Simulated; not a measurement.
# Pt3Ti, PBE: a self-consistent calculation at fixed positions

Program: an electronic-structure code (development build), plane waves with its own PAW datasets. The cell is a known structure type with other elements put in, at an estimated volume. It was generated, and needn't be a real material.

## Input

Lengths are in Å, energies in eV and positions fractional. Keys for the starting density, mixing and convergence are left out.

```yaml
crystal:
  lattice:
    - [4.004653, 0.0, 0.0]
    - [0.0, 4.004653, 0.0]
    - [0.0, 0.0, 4.004653]
  atoms:
    - { symbol: Pt, position: [0.0, 0.5, 0.5] }
    - { symbol: Pt, position: [0.5, 0.0, 0.5] }
    - { symbol: Pt, position: [0.5, 0.5, 0.0] }
    - { symbol: Ti, position: [0.0, 0.0, 0.0] }
kpoints:
  mp_grid: { grid: [5, 5, 5], shift: [0.0, 0.0, 0.0] }
magnetization:
  spin_polarized: false
scf:
  occupations: { method: fermi_dirac }
  lower_state_search: "off"
hamiltonian:
  pseudopotentials: { kind: paw }
  xc: pbe
basis:
  ecutwfc: 420
```

## Result

- Free energy: -40072.0825 eV per cell, -10018.0206 eV per atom (its zero depends on the PAW datasets)
- Energy extrapolated to zero smearing: -40072.0466 eV per cell
- Valence electrons: 66
- k-points at the start of the run: 10
- Spin: not polarised

Electrons near each atom are the smooth valence density's integral over a sphere (radii in Å: Pt 1.40, Ti 1.40). The spheres may overlap, only waves up to 11 Å⁻¹ are summed, and the values aren't ionic charges.

| Atom | Electrons |
|---|---|
| Pt 1 | 17.01 |
| Pt 2 | 17.01 |
| Pt 3 | 17.01 |
| Ti 4 | 10.83 |

Long-wave Fourier components of the smooth valence density, as its integral over the cell times exp(-iG·r), in electrons:

| h k l | d, Å | Re | Im |
|---|---|---|---|
| 0 0 1 | 4.005 | -4.64 | 0.00 |
| 0 1 0 | 4.005 | -4.64 | 0.00 |
| 1 0 0 | 4.005 | -4.64 | 0.00 |
| 0 1 1 | 2.832 | -3.38 | 0.00 |
| 0 1 -1 | 2.832 | -3.38 | 0.00 |
| 1 0 1 | 2.832 | -3.38 | 0.00 |
| 1 0 -1 | 2.832 | -3.38 | 0.00 |
| 1 1 0 | 2.832 | -3.38 | 0.00 |
| 1 -1 0 | 2.832 | -3.38 | 0.00 |
| 1 1 1 | 2.312 | 29.6 | 0.00 |
| 1 1 -1 | 2.312 | 29.6 | 0.00 |
| 1 -1 1 | 2.312 | 29.6 | 0.00 |
| 1 -1 -1 | 2.312 | 29.6 | 0.00 |
| 0 0 2 | 2.002 | 23.8 | 0.00 |

This state isn't known to be the ground state.
